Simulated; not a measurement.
# Cs2Tb2Mn2Se6, PBE: a self-consistent calculation at fixed positions

Program: an electronic-structure code (development build), plane waves with its own PAW datasets. The cell is a known structure type with other elements put in, then strained and with its atoms displaced. It was generated, and needn't be a real material.

## Input

Lengths are in Å, energies in eV and positions fractional. Keys for the starting density, mixing and convergence are left out.

```yaml
crystal:
  lattice:
    - [4.241311, 0.140904, 0.002238]
    - [1.86087, -7.389916, 0.073169]
    - [-0.005894, 0.102911, -10.73588]
  atoms:
    - { symbol: Cs, position: [0.713747, 0.529912, 0.745245] }
    - { symbol: Cs, position: [0.25159, 0.473792, 0.257601] }
    - { symbol: Tb, position: [0.985615, 0.994587, 0.989277] }
    - { symbol: Tb, position: [0.002227, 0.991466, 0.500955] }
    - { symbol: Mn, position: [0.458668, 0.069312, 0.743956] }
    - { symbol: Mn, position: [0.556264, 0.922827, 0.258588] }
    - { symbol: Se, position: [0.429358, 0.212834, 0.946948] }
    - { symbol: Se, position: [0.627237, 0.765463, 0.44156] }
    - { symbol: Se, position: [0.615265, 0.745265, 0.066958] }
    - { symbol: Se, position: [0.399288, 0.247311, 0.560867] }
    - { symbol: Se, position: [0.044323, 0.919919, 0.748938] }
    - { symbol: Se, position: [0.935662, 0.079054, 0.26938] }
kpoints:
  mp_grid: { grid: [4, 3, 2], shift: [0.5, 0.0, 0.5] }
magnetization:
  spin_polarized: false
scf:
  occupations: { method: fermi_dirac }
  lower_state_search: "off"
hamiltonian:
  pseudopotentials: { kind: paw }
  xc: pbe
basis:
  ecutwfc: 420
```

## Result

- Free energy: -71842.7988 eV per cell, -5986.8999 eV per atom (its zero depends on the PAW datasets)
- Energy extrapolated to zero smearing: -71841.9068 eV per cell
- Valence electrons: 182
- k-points at the start of the run: 12
- Spin: not polarised

Electrons near each atom are the smooth valence density's integral over a sphere (radii in Å: Cs 1.40, Tb 1.40, Mn 1.40, Se 1.40). The spheres may overlap, only waves up to 11 Å⁻¹ are summed, and the values aren't ionic charges.

| Atom | Electrons |
|---|---|
| Cs 1 | 6.70 |
| Cs 2 | 6.70 |
| Tb 3 | 16.99 |
| Tb 4 | 17.05 |
| Mn 5 | 14.61 |
| Mn 6 | 14.70 |
| Se 7 | 15.17 |
| Se 8 | 15.18 |
| Se 9 | 15.05 |
| Se 10 | 15.09 |
| Se 11 | 15.32 |
| Se 12 | 15.28 |

Long-wave Fourier components of the smooth valence density, as its integral over the cell times exp(-iG·r), in electrons:

| h k l | d, Å | Re | Im |
|---|---|---|---|
| 0 0 1 | 10.734 | -4.04 | 0.41 |
| 0 1 0 | 7.447 | 75.9 | 2.70 |
| 0 1 -1 | 6.175 | -18.1 | -2.20 |
| 0 1 1 | 6.064 | 15.9 | 2.73 |
| 0 0 2 | 5.367 | 6.49 | 3.67 |
| 0 1 -2 | 4.394 | -3.00 | -8.25 |
| 0 1 2 | 4.315 | -2.11 | 6.76 |
| 1 0 0 | 4.147 | -12.5 | 8.26 |
| 1 1 0 | 4.002 | -5.27 | 6.79 |
| 1 0 1 | 3.873 | 15.4 | 1.60 |
| 1 0 -1 | 3.864 | -19.9 | 2.04 |
| 1 1 -1 | 3.758 | 13.2 | -3.43 |
| 1 1 1 | 3.741 | -11.6 | 2.79 |
| 0 2 0 | 3.723 | 14.4 | -1.36 |

This state isn't known to be the ground state.
